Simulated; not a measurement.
# Si4Dy2O4, PBE +U: a self-consistent calculation at fixed positions

Program: an electronic-structure code (development build), plane waves with its own PAW datasets. The cell is a known structure type with other elements put in, at an estimated volume. It was generated, and needn't be a real material.

## Input

Lengths are in Å, energies in eV and positions fractional. Keys for the starting density, mixing and convergence are left out.

```yaml
crystal:
  lattice:
    - [0.0, 3.92852412, 0.0]
    - [7.85704825, 0.0, 0.0]
    - [1.96426156, 1.96426156, -4.72670869]
  atoms:
    - { symbol: Si, position: [0.39, 0.195, 0.22], spin: 0.0 }
    - { symbol: Si, position: [0.39, 0.695, 0.22], spin: 0.0 }
    - { symbol: Si, position: [0.61, 0.305, 0.78], spin: 0.0 }
    - { symbol: Si, position: [0.61, 0.805, 0.78], spin: 0.0 }
    - { symbol: Dy, position: [0.0, 0.0, 0.0], spin: 5.0 }
    - { symbol: Dy, position: [0.0, 0.5, 0.0], spin: 5.0 }
    - { symbol: O, position: [0.75, 0.125, 0.5], spin: 0.0 }
    - { symbol: O, position: [0.75, 0.625, 0.5], spin: 0.0 }
    - { symbol: O, position: [0.25, 0.375, 0.5], spin: 0.0 }
    - { symbol: O, position: [0.25, 0.875, 0.5], spin: 0.0 }
kpoints:
  mp_grid: { grid: [5, 3, 4], shift: [0.0, 0.5, 0.0] }
magnetization:
  spin_polarized: true
scf:
  occupations: { method: fermi_dirac, width: 0.0187 }
hamiltonian:
  pseudopotentials: { kind: paw }
  xc: pbe
  hubbard:
    projectors: all-electron-ortho-atomic
    sites: [{ species: Dy, l: f, u_eff: 4.43 }]
basis:
  ecutwfc: 420
```

## Result

- Free energy: -26017.1024 eV per cell, -2601.7102 eV per atom (its zero depends on the PAW datasets)
- Energy extrapolated to zero smearing: -26017.0993 eV per cell
- Valence electrons: 80
- k-points at the start of the run: 31 (the crystal's symmetry wasn't imposed)
- Spin: collinear
- Total spin moment of the cell: about 9.6 μB

Electrons near each atom are the smooth valence density's integral over a sphere (radii in Å: Si 1.40, Dy 1.40, O 0.95). The spheres may overlap, only waves up to 11 Å⁻¹ are summed, and the values aren't ionic charges. The spin moments are the program's own, from other spheres that don't overlap.

| Atom | Electrons | Spin moment, μB |
|---|---|---|
| Si 1 | 3.42 | -0.02 |
| Si 2 | 3.42 | -0.02 |
| Si 3 | 3.42 | -0.02 |
| Si 4 | 3.42 | -0.02 |
| Dy 5 | 17.73 | 4.94 |
| Dy 6 | 17.73 | 4.94 |
| O 7 | 5.46 | -0.03 |
| O 8 | 5.46 | -0.03 |
| O 9 | 5.46 | -0.03 |
| O 10 | 5.46 | -0.03 |

Long-wave Fourier components of the smooth valence density, as its integral over the cell times exp(-iG·r), in electrons:

| h k l | d, Å | Re | Im |
|---|---|---|---|
| 0 0 1 | 4.727 | 12.9 | 0.00 |
| 0 2 0 | 3.628 | 22.9 | 0.00 |
| 1 0 0 | 3.628 | 22.9 | 0.00 |
| 0 2 1 | 3.628 | 22.9 | 0.00 |
| 1 0 1 | 3.628 | 22.9 | 0.00 |
| 1 -2 0 | 2.778 | 9.64 | 0.00 |
| 1 2 1 | 2.778 | 9.63 | 0.00 |
| 0 2 -1 | 2.458 | 21.6 | 0.00 |
| 1 0 -1 | 2.458 | 21.6 | 0.00 |
| 0 2 2 | 2.458 | 21.6 | 0.00 |
| 1 0 2 | 2.458 | 21.6 | 0.00 |
| 1 2 0 | 2.395 | 36.1 | 0.00 |
| 1 -2 1 | 2.395 | 36.1 | 0.00 |
| 1 -2 -1 | 2.395 | 36.1 | 0.00 |

This state isn't known to be the ground state. An open f shell has many self-consistent states, and a run often ends in a higher one.
